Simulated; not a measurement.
# NiCl2Se4, PBE: a self-consistent calculation at fixed positions

Program: an electronic-structure code (development build), plane waves with its own PAW datasets. The cell is a known structure type with other elements put in, then strained and with its atoms displaced. It was generated, and needn't be a real material.

## Input

Lengths are in Å, energies in eV and positions fractional. Keys for the starting density, mixing and convergence are left out.

```yaml
crystal:
  lattice:
    - [0.005238, 3.91911, 0.00176]
    - [6.742575, 0.009018, 0.0053]
    - [-3.145785, 1.952737, -5.807971]
  atoms:
    - { symbol: Ni, position: [0.986274, 0.997685, 0.999529] }
    - { symbol: Cl, position: [0.267592, 0.707282, 0.457859] }
    - { symbol: Cl, position: [0.725558, 0.294271, 0.53894] }
    - { symbol: Se, position: [0.372515, 0.989199, 0.26215] }
    - { symbol: Se, position: [0.629123, 0.022714, 0.730048] }
    - { symbol: Se, position: [0.87401, 0.451933, 0.244743] }
    - { symbol: Se, position: [0.129461, 0.552651, 0.764979] }
kpoints:
  mp_grid: { grid: [5, 3, 3], shift: [0.5, 0.0, 0.0] }
magnetization:
  spin_polarized: false
scf:
  occupations: { method: cold, width: 0.1458 }
  lower_state_search: "off"
hamiltonian:
  pseudopotentials: { kind: paw }
  xc: pbe
basis:
  ecutwfc: 420
```

## Result

- Free energy: -29870.2959 eV per cell, -4267.1851 eV per atom (its zero depends on the PAW datasets)
- Energy extrapolated to zero smearing: -29870.2953 eV per cell
- Valence electrons: 96
- k-points at the start of the run: 23
- Spin: not polarised

Electrons near each atom are the smooth valence density's integral over a sphere (radii in Å: Ni 1.38, Cl 1.28, Se 1.40). The spheres may overlap, only waves up to 11 Å⁻¹ are summed, and the values aren't ionic charges.

| Atom | Electrons |
|---|---|
| Ni 1 | 17.24 |
| Cl 2 | 6.13 |
| Cl 3 | 6.14 |
| Se 4 | 14.76 |
| Se 5 | 14.74 |
| Se 6 | 14.73 |
| Se 7 | 14.73 |

Long-wave Fourier components of the smooth valence density, as its integral over the cell times exp(-iG·r), in electrons:

| h k l | d, Å | Re | Im |
|---|---|---|---|
| 0 1 0 | 5.925 | 14.7 | -0.40 |
| 0 0 1 | 5.806 | 4.45 | -0.17 |
| 0 1 -1 | 5.735 | 17.9 | 0.67 |
| 1 0 0 | 3.714 | 13.7 | 1.14 |
| 1 0 1 | 3.712 | 16.4 | 0.23 |
| 0 1 1 | 3.412 | 9.85 | 0.63 |
| 1 1 0 | 3.392 | -2.32 | 2.44 |
| 1 -1 1 | 3.384 | -3.17 | 0.92 |
| 0 2 -1 | 3.369 | 2.31 | 0.89 |
| 0 1 -2 | 3.303 | 16.5 | 3.02 |
| 0 2 0 | 2.963 | 45.8 | -1.63 |
| 1 1 1 | 2.952 | -28.0 | 2.62 |
| 1 -1 0 | 2.949 | -28.0 | 0.23 |
| 1 1 -1 | 2.906 | 43.1 | 0.17 |

This state isn't known to be the ground state.
